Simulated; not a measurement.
# O2Na5HgNi, PBE: a self-consistent calculation at fixed positions

Program: an electronic-structure code (development build), plane waves with its own PAW datasets. The cell is a known structure type with other elements put in, at an estimated volume. It was generated, and needn't be a real material.

## Input

Lengths are in Å, energies in eV and positions fractional. Keys for the starting density, mixing and convergence are left out.

```yaml
crystal:
  lattice:
    - [4.562773, 0.0, 0.0]
    - [0.0, 4.562773, 0.0]
    - [0.0, 0.0, 8.107425]
  atoms:
    - { symbol: O, position: [0.0, 0.0, 0.2191] }
    - { symbol: O, position: [0.0, 0.0, 0.7809] }
    - { symbol: Na, position: [0.0, 0.5, 0.2575] }
    - { symbol: Na, position: [0.5, 0.0, 0.2575] }
    - { symbol: Na, position: [0.0, 0.5, 0.7425] }
    - { symbol: Na, position: [0.5, 0.0, 0.7425] }
    - { symbol: Hg, position: [0.5, 0.5, 0.5] }
    - { symbol: Na, position: [0.0, 0.0, 0.5] }
    - { symbol: Ni, position: [0.0, 0.0, 0.0] }
kpoints:
  mp_grid: { grid: [4, 4, 3], shift: [0.0, 0.0, 0.0] }
magnetization:
  spin_polarized: false
scf:
  occupations: { method: gaussian, width: 0.2243 }
  lower_state_search: "off"
hamiltonian:
  pseudopotentials: { kind: paw }
  xc: pbe
basis:
  ecutwfc: 420
```

## Result

- Free energy: -28221.0846 eV per cell, -3135.6761 eV per atom (its zero depends on the PAW datasets)
- Energy extrapolated to zero smearing: -28221.0113 eV per cell
- Valence electrons: 95
- k-points at the start of the run: 12
- Spin: not polarised

Electrons near each atom are the smooth valence density's integral over a sphere (radii in Å: O 0.95, Na 1.40, Hg 1.40, Ni 1.38). The spheres may overlap, only waves up to 11 Å⁻¹ are summed, and the values aren't ionic charges.

| Atom | Electrons |
|---|---|
| O 1 | 5.66 |
| O 2 | 5.66 |
| Na 3 | 8.44 |
| Na 4 | 8.44 |
| Na 5 | 8.44 |
| Na 6 | 8.44 |
| Hg 7 | 18.65 |
| Na 8 | 8.49 |
| Ni 9 | 18.25 |

Long-wave Fourier components of the smooth valence density, as its integral over the cell times exp(-iG·r), in electrons:

| h k l | d, Å | Re | Im |
|---|---|---|---|
| 0 0 1 | 8.107 | -9.20 | 0.00 |
| 0 1 0 | 4.563 | 18.3 | 0.00 |
| 1 0 0 | 4.563 | 18.3 | 0.00 |
| 0 0 2 | 4.054 | -1.18 | 0.00 |
| 0 1 1 | 3.976 | 24.9 | 0.00 |
| 0 1 -1 | 3.976 | 24.9 | 0.00 |
| 1 0 1 | 3.976 | 24.9 | 0.00 |
| 1 0 -1 | 3.976 | 24.9 | 0.00 |
| 1 1 0 | 3.226 | 16.1 | 0.00 |
| 1 -1 0 | 3.226 | 16.1 | 0.00 |
| 0 1 2 | 3.030 | -0.82 | 0.00 |
| 0 1 -2 | 3.030 | -0.82 | 0.00 |
| 1 0 2 | 3.030 | -0.82 | 0.00 |
| 1 0 -2 | 3.030 | -0.82 | 0.00 |

This state isn't known to be the ground state.
